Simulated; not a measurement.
# Cl6Sb, a composed functional: a self-consistent calculation at fixed positions

Program: an electronic-structure code (development build), plane waves with its own PAW datasets. The system is an isolated atom, molecule or cluster in a periodic box.

## Input

Lengths are in Å, energies in eV and positions fractional. Keys for the starting density, mixing and convergence are left out.

```yaml
crystal:
  lattice:
    - [14.038796, 0.0, 0.0]
    - [0.0, 14.038796, 0.0]
    - [0.0, 0.0, 14.038796]
  atoms:
    - { symbol: Cl, position: [0.365847527, 0.439499735, 0.590740385] }
    - { symbol: Cl, position: [0.619443729, 0.414117983, 0.590740385] }
    - { symbol: Cl, position: [0.514626877, 0.646429548, 0.590740385] }
    - { symbol: Cl, position: [0.483872231, 0.342462981, 0.375649591] }
    - { symbol: Cl, position: [0.644467695, 0.564848722, 0.375649591] }
    - { symbol: Cl, position: [0.371578207, 0.592735563, 0.375649591] }
    - { symbol: Sb, position: [0.5, 0.5, 0.5] }
kpoints:
  mp_grid: { grid: [1, 1, 1], shift: [0.0, 0.0, 0.0] }
magnetization:
  spin_polarized: false
scf:
  occupations: { method: fermi_dirac }
  lower_state_search: "off"
hamiltonian:
  pseudopotentials: { kind: paw }
  xc: { exchange: r2scan, correlation: pbesol }
basis:
  ecutwfc: 500
```

## Result

- Free energy: -13029.6576 eV per cell, -1861.3797 eV per atom (its zero depends on the PAW datasets)
- Energy extrapolated to zero smearing: -13029.5088 eV per cell
- Valence electrons: 57
- k-points at the start of the run: 1
- Spin: not polarised

Electrons near each atom are the smooth valence density's integral over a sphere (radii in Å: Cl 1.28, Sb 1.40). The spheres may overlap, only waves up to 11 Å⁻¹ are summed, and the values aren't ionic charges.

| Atom | Electrons |
|---|---|
| Cl 1 | 6.14 |
| Cl 2 | 6.14 |
| Cl 3 | 6.14 |
| Cl 4 | 5.99 |
| Cl 5 | 5.99 |
| Cl 6 | 5.99 |
| Sb 7 | 12.69 |

Long-wave Fourier components of the smooth valence density, as its integral over the cell times exp(-iG·r), in electrons:

| h k l | d, Å | Re | Im |
|---|---|---|---|
| 0 0 1 | 14.039 | -46.0 | -3.43 |
| 0 1 0 | 14.039 | -46.3 | 0.15 |
| 1 0 0 | 14.039 | -46.3 | -0.06 |
| 0 1 1 | 9.927 | 38.6 | 2.18 |
| 0 1 -1 | 9.927 | 37.0 | -2.24 |
| 1 0 1 | 9.927 | 37.6 | 2.22 |
| 1 0 -1 | 9.927 | 38.1 | -2.19 |
| 1 1 0 | 9.927 | 37.1 | 0.17 |
| 1 -1 0 | 9.927 | 37.1 | -0.34 |
| 1 1 1 | 8.105 | -29.9 | -1.25 |
| 1 1 -1 | 8.105 | -31.9 | 1.21 |
| 1 -1 1 | 8.105 | -32.9 | -1.18 |
| 1 -1 -1 | 8.105 | -29.0 | 1.28 |
| 0 0 2 | 7.019 | 20.9 | 1.74 |

This state isn't known to be the ground state.
